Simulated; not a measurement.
# O2GaLi, r2SCAN: a self-consistent calculation at fixed positions

Program: an electronic-structure code (development build), plane waves with its own PAW datasets. The cell matches entry 1541860 of the Crystallography Open Database, at 1.048 times its volume per atom.

## Input

Lengths are in Å, energies in eV and positions fractional. Keys for the starting density, mixing and convergence are left out.

```yaml
crystal:
  lattice:
    - [2.957203, 0.0, 0.0]
    - [-1.478601, 2.561013, 0.0]
    - [-1.478601, 0.853671, 4.898029]
  atoms:
    - { symbol: O, position: [0.2417, 0.7583, 0.7251] }
    - { symbol: O, position: [0.7583, 0.2417, 0.2749] }
    - { symbol: Ga, position: [0.5, 0.5, 0.5] }
    - { symbol: Li, position: [0.0, 0.0, 0.0] }
kpoints:
  mp_grid: { grid: [7, 7, 4], shift: [0.0, 0.0, 0.0] }
magnetization:
  spin_polarized: false
scf:
  occupations: { method: fermi_dirac }
  lower_state_search: "off"
hamiltonian:
  pseudopotentials: { kind: paw }
  xc: r2scan
basis:
  ecutwfc: 500
```

## Result

- Free energy: -5136.0259 eV per cell, -1284.0065 eV per atom (its zero depends on the PAW datasets)
- Energy extrapolated to zero smearing: -5136.0259 eV per cell
- Valence electrons: 28
- k-points at the start of the run: 60
- Spin: not polarised

Electrons near each atom are the smooth valence density's integral over a sphere (radii in Å: O 0.95, Ga 1.40, Li 1.40). The spheres may overlap, only waves up to 11 Å⁻¹ are summed, and the values aren't ionic charges.

| Atom | Electrons |
|---|---|
| O 1 | 5.76 |
| O 2 | 5.76 |
| Ga 3 | 12.68 |
| Li 4 | 3.09 |

Long-wave Fourier components of the smooth valence density, as its integral over the cell times exp(-iG·r), in electrons:

| h k l | d, Å | Re | Im |
|---|---|---|---|
| 0 0 1 | 4.898 | -10.3 | 0.00 |
| 1 -1 -1 | 2.523 | -6.06 | 0.00 |
| 0 1 0 | 2.523 | -6.06 | 0.00 |
| 1 0 0 | 2.523 | -6.06 | 0.00 |
| 0 0 2 | 2.449 | 2.38 | 0.00 |
| 1 -1 0 | 2.418 | 2.02 | 0.00 |
| 0 1 1 | 2.418 | 2.02 | 0.00 |
| 1 0 -1 | 2.418 | 2.02 | 0.00 |
| 0 1 -1 | 2.101 | 15.2 | 0.00 |
| 1 0 1 | 2.101 | 15.2 | 0.00 |
| 1 -1 -2 | 2.101 | 15.2 | 0.00 |
| 0 1 2 | 1.931 | -3.87 | 0.00 |
| 1 0 -2 | 1.931 | -3.87 | 0.00 |
| 1 -1 1 | 1.931 | -3.87 | 0.00 |

This state isn't known to be the ground state.
